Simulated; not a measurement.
# As4Zr4, PBE: a self-consistent calculation at fixed positions

Program: an electronic-structure code (development build), plane waves with its own PAW datasets. The cell is a crystal's, with a point defect. It was generated, and needn't be a real material.

## Input

Lengths are in Å, energies in eV and positions fractional. Keys for the starting density, mixing and convergence are left out.

```yaml
crystal:
  lattice:
    - [1.869265, 3.212771, 0.01113]
    - [-1.844751, 3.198617, 0.01937]
    - [-0.027873, 0.059563, 12.630871]
  atoms:
    - { symbol: As, position: [0.315675, 0.329141, 0.10764] }
    - { symbol: Zr, position: [0.700548, 0.609522, 0.616869] }
    - { symbol: Zr, position: [0.311153, 0.354969, 0.382784] }
    - { symbol: Zr, position: [0.611311, 0.687985, 0.881725] }
    - { symbol: As, position: [0.994823, 0.00274, 0.996496] }
    - { symbol: As, position: [0.976472, 0.034032, 0.497437] }
    - { symbol: Zr, position: [0.66864, 0.674623, 0.2552] }
    - { symbol: As, position: [0.347878, 0.318593, 0.755429] }
kpoints:
  mp_grid: { grid: [6, 6, 2], shift: [0.0, 0.0, 0.5] }
magnetization:
  spin_polarized: false
scf:
  occupations: { method: fermi_dirac, width: 0.0134 }
  lower_state_search: "off"
hamiltonian:
  pseudopotentials: { kind: paw }
  xc: pbe
basis:
  ecutwfc: 420
```

## Result

- Free energy: -36160.7304 eV per cell, -4520.0913 eV per atom (its zero depends on the PAW datasets)
- Energy extrapolated to zero smearing: -36160.7275 eV per cell
- Valence electrons: 108
- k-points at the start of the run: 36
- Spin: not polarised

Electrons near each atom are the smooth valence density's integral over a sphere (radii in Å: As 1.40, Zr 1.40). The spheres may overlap, only waves up to 11 Å⁻¹ are summed, and the values aren't ionic charges.

| Atom | Electrons |
|---|---|
| As 1 | 14.18 |
| Zr 2 | 10.23 |
| Zr 3 | 10.56 |
| Zr 4 | 10.35 |
| As 5 | 14.51 |
| As 6 | 14.68 |
| Zr 7 | 10.35 |
| As 8 | 14.44 |

Long-wave Fourier components of the smooth valence density, as its integral over the cell times exp(-iG·r), in electrons:

| h k l | d, Å | Re | Im |
|---|---|---|---|
| 0 0 1 | 12.630 | 2.94 | 1.81 |
| 0 0 2 | 6.315 | 9.20 | -0.52 |
| 0 0 3 | 4.210 | -1.13 | -7.95 |
| 1 0 0 | 3.224 | -1.77 | -6.51 |
| 1 1 0 | 3.205 | -1.73 | 5.03 |
| 0 1 0 | 3.203 | -2.79 | -10.6 |
| 0 0 4 | 3.158 | 9.49 | -3.90 |
| 1 0 1 | 3.125 | -6.23 | -9.39 |
| 1 0 -1 | 3.123 | -1.04 | -2.98 |
| 1 1 1 | 3.114 | 0.07 | 5.15 |
| 0 1 1 | 3.111 | 0.42 | -1.12 |
| 1 1 -1 | 3.100 | -4.77 | 1.97 |
| 0 1 -1 | 3.098 | 1.59 | 0.04 |
| 1 0 2 | 2.873 | 24.6 | 2.51 |

This state isn't known to be the ground state.
